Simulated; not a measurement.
# H8Al4Ca4, PBE: a self-consistent calculation at fixed positions

Program: an electronic-structure code (development build), plane waves with its own PAW datasets. The cell is a known structure type with other elements put in, at an estimated volume. It was generated, and needn't be a real material.

## Input

Lengths are in Å, energies in eV and positions fractional. Keys for the starting density, mixing and convergence are left out.

```yaml
crystal:
  lattice:
    - [7.25902, 0.0, 0.0]
    - [0.0, 3.456676, 0.0]
    - [0.0, 0.0, 9.724176]
  atoms:
    - { symbol: H, position: [0.23, 0.25, 0.431] }
    - { symbol: H, position: [0.27, 0.75, 0.931] }
    - { symbol: H, position: [0.73, 0.25, 0.069] }
    - { symbol: H, position: [0.77, 0.75, 0.569] }
    - { symbol: Al, position: [0.998, 0.25, 0.613] }
    - { symbol: Al, position: [0.502, 0.75, 0.113] }
    - { symbol: Al, position: [0.498, 0.25, 0.887] }
    - { symbol: Al, position: [0.002, 0.75, 0.387] }
    - { symbol: H, position: [0.664, 0.25, 0.674] }
    - { symbol: H, position: [0.836, 0.75, 0.174] }
    - { symbol: H, position: [0.164, 0.25, 0.826] }
    - { symbol: H, position: [0.336, 0.75, 0.326] }
    - { symbol: Ca, position: [0.135, 0.25, 0.136] }
    - { symbol: Ca, position: [0.365, 0.75, 0.636] }
    - { symbol: Ca, position: [0.635, 0.25, 0.364] }
    - { symbol: Ca, position: [0.865, 0.75, 0.864] }
kpoints:
  mp_grid: { grid: [3, 5, 2], shift: [0.5, 0.0, 0.0] }
magnetization:
  spin_polarized: false
scf:
  occupations: { method: fermi_dirac }
  lower_state_search: "off"
hamiltonian:
  pseudopotentials: { kind: paw }
  xc: pbe
basis:
  ecutwfc: 420
```

## Result

- Free energy: -9539.6233 eV per cell, -596.2265 eV per atom (its zero depends on the PAW datasets)
- Energy extrapolated to zero smearing: -9539.5006 eV per cell
- Valence electrons: 60
- k-points at the start of the run: 12
- Spin: not polarised

Electrons near each atom are the smooth valence density's integral over a sphere (radii in Å: H 0.66, Al 1.40, Ca 1.40). The spheres may overlap, only waves up to 11 Å⁻¹ are summed, and the values aren't ionic charges.

| Atom | Electrons |
|---|---|
| H 1 | 0.54 |
| H 2 | 0.54 |
| H 3 | 0.54 |
| H 4 | 0.54 |
| Al 5 | 1.88 |
| Al 6 | 1.88 |
| Al 7 | 1.88 |
| Al 8 | 1.88 |
| H 9 | 0.54 |
| H 10 | 0.54 |
| H 11 | 0.54 |
| H 12 | 0.54 |
| Ca 13 | 8.42 |
| Ca 14 | 8.42 |
| Ca 15 | 8.42 |
| Ca 16 | 8.42 |

Long-wave Fourier components of the smooth valence density, as its integral over the cell times exp(-iG·r), in electrons:

| h k l | d, Å | Re | Im |
|---|---|---|---|
| 1 0 1 | 5.817 | 8.63 | 0.00 |
| 1 0 -1 | 5.817 | 8.63 | 0.00 |
| 0 0 2 | 4.862 | -2.96 | 0.00 |
| 1 0 2 | 4.040 | -15.6 | 0.00 |
| 1 0 -2 | 4.040 | 15.6 | 0.00 |
| 2 0 0 | 3.630 | -4.03 | 0.00 |
| 2 0 1 | 3.400 | -16.2 | 0.00 |
| 2 0 -1 | 3.400 | 16.2 | 0.00 |
| 0 1 1 | 3.257 | -14.9 | 0.00 |
| 0 1 -1 | 3.257 | 14.9 | 0.00 |
| 1 1 1 | 2.972 | -9.53 | 0.00 |
| 1 1 -1 | 2.972 | -9.53 | 0.00 |
| 1 -1 1 | 2.972 | 9.53 | 0.00 |
| 1 -1 -1 | 2.972 | 9.53 | 0.00 |

This state isn't known to be the ground state.
